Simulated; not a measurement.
# Pd4As4S4, PBE: a self-consistent calculation at fixed positions

Program: an electronic-structure code (development build), plane waves with its own PAW datasets. The cell is strained, with displaced atoms. It was generated, and needn't be a real material.

## Input

Lengths are in Å, energies in eV and positions fractional. Keys for the starting density, mixing and convergence are left out.

```yaml
crystal:
  lattice:
    - [6.098286, 0.049817, 0.030281]
    - [0.049817, 6.099699, 0.031695]
    - [0.030281, 0.031695, 6.062683]
  atoms:
    - { symbol: Pd, position: [0.003885, 0.014444, 0.997131] }
    - { symbol: Pd, position: [0.502188, 0.009169, 0.488928] }
    - { symbol: Pd, position: [0.48989, 0.499332, 0.002722] }
    - { symbol: Pd, position: [0.031132, 0.514481, 0.485704] }
    - { symbol: As, position: [0.625009, 0.618398, 0.613799] }
    - { symbol: As, position: [0.884188, 0.383826, 0.086241] }
    - { symbol: As, position: [0.130275, 0.903318, 0.3992] }
    - { symbol: As, position: [0.385025, 0.094513, 0.895306] }
    - { symbol: S, position: [0.393206, 0.379369, 0.391038] }
    - { symbol: S, position: [0.115919, 0.597757, 0.892689] }
    - { symbol: S, position: [0.884256, 0.116005, 0.619586] }
    - { symbol: S, position: [0.621095, 0.894515, 0.111177] }
kpoints:
  mp_grid: { grid: [3, 3, 3], shift: [0.0, 0.0, 0.0] }
magnetization:
  spin_polarized: false
scf:
  occupations: { method: fermi_dirac }
  lower_state_search: "off"
hamiltonian:
  pseudopotentials: { kind: paw }
  xc: pbe
basis:
  ecutwfc: 420
```

## Result

- Free energy: -50927.8712 eV per cell, -4243.9893 eV per atom (its zero depends on the PAW datasets)
- Energy extrapolated to zero smearing: -50927.7671 eV per cell
- Valence electrons: 156
- k-points at the start of the run: 14
- Spin: not polarised

Electrons near each atom are the smooth valence density's integral over a sphere (radii in Å: Pd 1.40, As 1.40, S 1.32). The spheres may overlap, only waves up to 11 Å⁻¹ are summed, and the values aren't ionic charges.

| Atom | Electrons |
|---|---|
| Pd 1 | 17.40 |
| Pd 2 | 17.42 |
| Pd 3 | 17.33 |
| Pd 4 | 17.29 |
| As 5 | 13.86 |
| As 6 | 14.08 |
| As 7 | 14.01 |
| As 8 | 14.03 |
| S 9 | 5.35 |
| S 10 | 5.36 |
| S 11 | 5.28 |
| S 12 | 5.34 |

Long-wave Fourier components of the smooth valence density, as its integral over the cell times exp(-iG·r), in electrons:

| h k l | d, Å | Re | Im |
|---|---|---|---|
| 0 1 0 | 6.099 | 2.13 | -1.49 |
| 1 0 0 | 6.098 | -0.68 | -4.23 |
| 0 0 1 | 6.062 | 1.45 | -0.27 |
| 1 1 0 | 4.348 | -0.86 | -15.4 |
| 0 1 1 | 4.322 | -2.24 | -18.4 |
| 1 0 1 | 4.320 | -0.97 | -10.1 |
| 1 0 -1 | 4.278 | 2.96 | 15.2 |
| 0 1 -1 | 4.277 | -0.27 | -17.7 |
| 1 -1 0 | 4.277 | -1.38 | -13.3 |
| 1 1 1 | 3.557 | 28.6 | -11.8 |
| 1 1 -1 | 3.509 | 25.0 | 1.20 |
| 1 -1 -1 | 3.495 | 25.0 | -6.63 |
| 1 -1 1 | 3.494 | 24.8 | 10.9 |
| 0 2 0 | 3.049 | 57.8 | -5.37 |

This state isn't known to be the ground state.
